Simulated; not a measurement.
# Hg2P2Na4, BLYP: a self-consistent calculation at fixed positions

Program: an electronic-structure code (development build), plane waves with its own PAW datasets. The cell is a known structure type with other elements put in, at an estimated volume. It was generated, and needn't be a real material.

## Input

Lengths are in Å, energies in eV and positions fractional. Keys for the starting density, mixing and convergence are left out.

```yaml
crystal:
  lattice:
    - [4.534501, 3.650613, 0.0]
    - [4.534501, -3.650613, 0.0]
    - [0.0, 0.0, -5.543911]
  atoms:
    - { symbol: Hg, position: [0.5, 0.5, 0.0] }
    - { symbol: Hg, position: [0.5, 0.5, 0.5] }
    - { symbol: P, position: [0.2405, 0.7595, 0.75] }
    - { symbol: P, position: [0.7595, 0.2405, 0.25] }
    - { symbol: Na, position: [0.6861, 0.9685, 0.75] }
    - { symbol: Na, position: [0.3139, 0.0315, 0.25] }
    - { symbol: Na, position: [0.9685, 0.6861, 0.25] }
    - { symbol: Na, position: [0.0315, 0.3139, 0.75] }
kpoints:
  mp_grid: { grid: [3, 3, 3], shift: [0.5, 0.5, 0.0] }
magnetization:
  spin_polarized: false
scf:
  occupations: { method: fermi_dirac }
  lower_state_search: "off"
hamiltonian:
  pseudopotentials: { kind: paw }
  xc: blyp
basis:
  ecutwfc: 420
```

## Result

- Free energy: -35159.0759 eV per cell, -4394.8845 eV per atom (its zero depends on the PAW datasets)
- Energy extrapolated to zero smearing: -35159.0044 eV per cell
- Valence electrons: 86
- k-points at the start of the run: 8
- Spin: not polarised

Electrons near each atom are the smooth valence density's integral over a sphere (radii in Å: Hg 1.40, P 1.39, Na 1.40). The spheres may overlap, only waves up to 11 Å⁻¹ are summed, and the values aren't ionic charges.

| Atom | Electrons |
|---|---|
| Hg 1 | 18.92 |
| Hg 2 | 18.92 |
| P 3 | 4.67 |
| P 4 | 4.67 |
| Na 5 | 8.25 |
| Na 6 | 8.25 |
| Na 7 | 8.25 |
| Na 8 | 8.25 |

Long-wave Fourier components of the smooth valence density, as its integral over the cell times exp(-iG·r), in electrons:

| h k l | d, Å | Re | Im |
|---|---|---|---|
| 0 1 0 | 5.687 | -24.7 | 0.00 |
| 1 0 0 | 5.687 | -24.7 | 0.00 |
| 1 1 0 | 4.535 | 21.5 | 0.00 |
| 0 1 1 | 3.970 | 4.82 | 0.00 |
| 0 1 -1 | 3.970 | -4.82 | 0.00 |
| 1 0 1 | 3.970 | -4.82 | 0.00 |
| 1 0 -1 | 3.970 | 4.82 | 0.00 |
| 1 -1 0 | 3.651 | 17.7 | 0.00 |
| 1 -1 1 | 3.049 | -25.5 | 0.00 |
| 1 -1 -1 | 3.049 | 25.5 | 0.00 |
| 0 2 0 | 2.844 | 23.6 | 0.00 |
| 2 0 0 | 2.844 | 23.6 | 0.00 |
| 1 2 0 | 2.793 | -39.4 | 0.00 |
| 2 1 0 | 2.793 | -39.4 | 0.00 |

This state isn't known to be the ground state.
